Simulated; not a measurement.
# Se4Sb2Hg, r2SCAN: a self-consistent calculation at fixed positions

Program: an electronic-structure code (development build), plane waves with its own PAW datasets. The cell is a known structure type with other elements put in, at an estimated volume. It was generated, and needn't be a real material.

## Input

Lengths are in Å, energies in eV and positions fractional. Keys for the starting density, mixing and convergence are left out.

```yaml
crystal:
  lattice:
    - [0.0, 5.975828, 0.0]
    - [5.975828, 0.0, 0.0]
    - [2.987914, 2.987914, -5.582503]
  atoms:
    - { symbol: Se, position: [0.39, 0.38, 0.74] }
    - { symbol: Se, position: [0.62, 0.13, 0.26] }
    - { symbol: Se, position: [0.87, 0.88, 0.74] }
    - { symbol: Se, position: [0.12, 0.61, 0.26] }
    - { symbol: Sb, position: [0.75, 0.25, 0.5] }
    - { symbol: Sb, position: [0.5, 0.5, 0.0] }
    - { symbol: Hg, position: [0.0, 0.0, 0.0] }
kpoints:
  mp_grid: { grid: [4, 4, 3], shift: [0.5, 0.5, 0.5] }
magnetization:
  spin_polarized: false
scf:
  occupations: { method: fermi_dirac, width: 0.0241 }
  lower_state_search: "off"
hamiltonian:
  pseudopotentials: { kind: paw }
  xc: r2scan
basis:
  ecutwfc: 500
```

## Result

- Free energy: -48735.8953 eV per cell, -6962.2708 eV per atom (its zero depends on the PAW datasets)
- Energy extrapolated to zero smearing: -48735.8910 eV per cell
- Valence electrons: 114
- k-points at the start of the run: 24
- Spin: not polarised

Electrons near each atom are the smooth valence density's integral over a sphere (radii in Å: Se 1.40, Sb 1.40, Hg 1.40). The spheres may overlap, only waves up to 11 Å⁻¹ are summed, and the values aren't ionic charges.

| Atom | Electrons |
|---|---|
| Se 1 | 15.24 |
| Se 2 | 15.24 |
| Se 3 | 15.24 |
| Se 4 | 15.24 |
| Sb 5 | 13.36 |
| Sb 6 | 13.23 |
| Hg 7 | 18.69 |

Long-wave Fourier components of the smooth valence density, as its integral over the cell times exp(-iG·r), in electrons:

| h k l | d, Å | Re | Im |
|---|---|---|---|
| 0 0 1 | 5.582 | 13.6 | 0.00 |
| 0 1 0 | 5.269 | 3.53 | -13.4 |
| 0 1 1 | 5.269 | 3.53 | 13.3 |
| 1 0 0 | 5.269 | 3.53 | 13.3 |
| 1 0 1 | 5.269 | 3.52 | -13.3 |
| 1 1 1 | 4.226 | 15.4 | 0.00 |
| 1 -1 0 | 4.226 | 15.4 | 0.00 |
| 1 1 0 | 3.369 | 32.9 | 46.6 |
| 1 1 2 | 3.369 | 32.9 | -46.6 |
| 1 -1 1 | 3.369 | 32.9 | 46.6 |
| 1 -1 -1 | 3.369 | 32.9 | -46.6 |
| 0 1 2 | 3.159 | 4.92 | -8.17 |
| 0 1 -1 | 3.159 | 4.92 | 8.17 |
| 1 0 2 | 3.159 | 4.92 | 8.16 |

This state isn't known to be the ground state.
